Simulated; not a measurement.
# Pb2Al2Sr, PBEsol: a self-consistent calculation at fixed positions

Program: an electronic-structure code (development build), plane waves with its own PAW datasets. The cell is a crystal's, with a point defect. It was generated, and needn't be a real material.

## Input

Lengths are in Å, energies in eV and positions fractional. Keys for the starting density, mixing and convergence are left out.

```yaml
crystal:
  lattice:
    - [-0.021279, 4.546101, 0.014253]
    - [4.516134, -0.021279, -0.033382]
    - [2.289306, 2.244531, -5.660526]
  atoms:
    - { symbol: Pb, position: [0.375805, 0.374539, 0.23892] }
    - { symbol: Pb, position: [0.634146, 0.613601, 0.746766] }
    - { symbol: Al, position: [0.997783, 0.000106, 0.004687] }
    - { symbol: Al, position: [0.74594, 0.255843, 0.496312] }
    - { symbol: Sr, position: [0.245116, 0.755753, 0.500442] }
kpoints:
  mp_grid: { grid: [4, 4, 3], shift: [0.0, 0.0, 0.5] }
magnetization:
  spin_polarized: false
scf:
  occupations: { method: fermi_dirac, width: 0.0228 }
  lower_state_search: "off"
hamiltonian:
  pseudopotentials: { kind: paw }
  xc: pbesol
basis:
  ecutwfc: 420
```

## Result

- Free energy: -28046.6481 eV per cell, -5609.3296 eV per atom (its zero depends on the PAW datasets)
- Energy extrapolated to zero smearing: -28046.6452 eV per cell
- Valence electrons: 44
- k-points at the start of the run: 26
- Spin: not polarised

Electrons near each atom are the smooth valence density's integral over a sphere (radii in Å: Pb 1.40, Al 1.40, Sr 1.40). The spheres may overlap, only waves up to 11 Å⁻¹ are summed, and the values aren't ionic charges.

| Atom | Electrons |
|---|---|
| Pb 1 | 12.40 |
| Pb 2 | 12.43 |
| Al 3 | 1.64 |
| Al 4 | 2.23 |
| Sr 5 | 8.60 |

Long-wave Fourier components of the smooth valence density, as its integral over the cell times exp(-iG·r), in electrons:

| h k l | d, Å | Re | Im |
|---|---|---|---|
| 0 0 1 | 5.650 | -7.23 | -0.05 |
| 1 0 0 | 4.226 | -12.3 | -4.74 |
| 0 1 1 | 4.215 | -12.8 | -6.38 |
| 1 0 1 | 4.208 | -13.6 | 4.98 |
| 0 1 0 | 4.172 | -13.0 | 4.62 |
| 1 -1 0 | 3.219 | 10.9 | -1.47 |
| 1 1 1 | 3.189 | 10.8 | 0.83 |
| 0 1 2 | 2.914 | 10.6 | 5.27 |
| 1 0 -1 | 2.909 | 10.5 | 3.22 |
| 1 0 2 | 2.892 | 9.81 | -3.44 |
| 0 1 -1 | 2.872 | 9.72 | -4.00 |
| 0 0 2 | 2.825 | -9.01 | -1.28 |
| 1 -1 -1 | 2.815 | 4.36 | 0.39 |
| 1 1 2 | 2.784 | 5.35 | 0.00 |

This state isn't known to be the ground state.
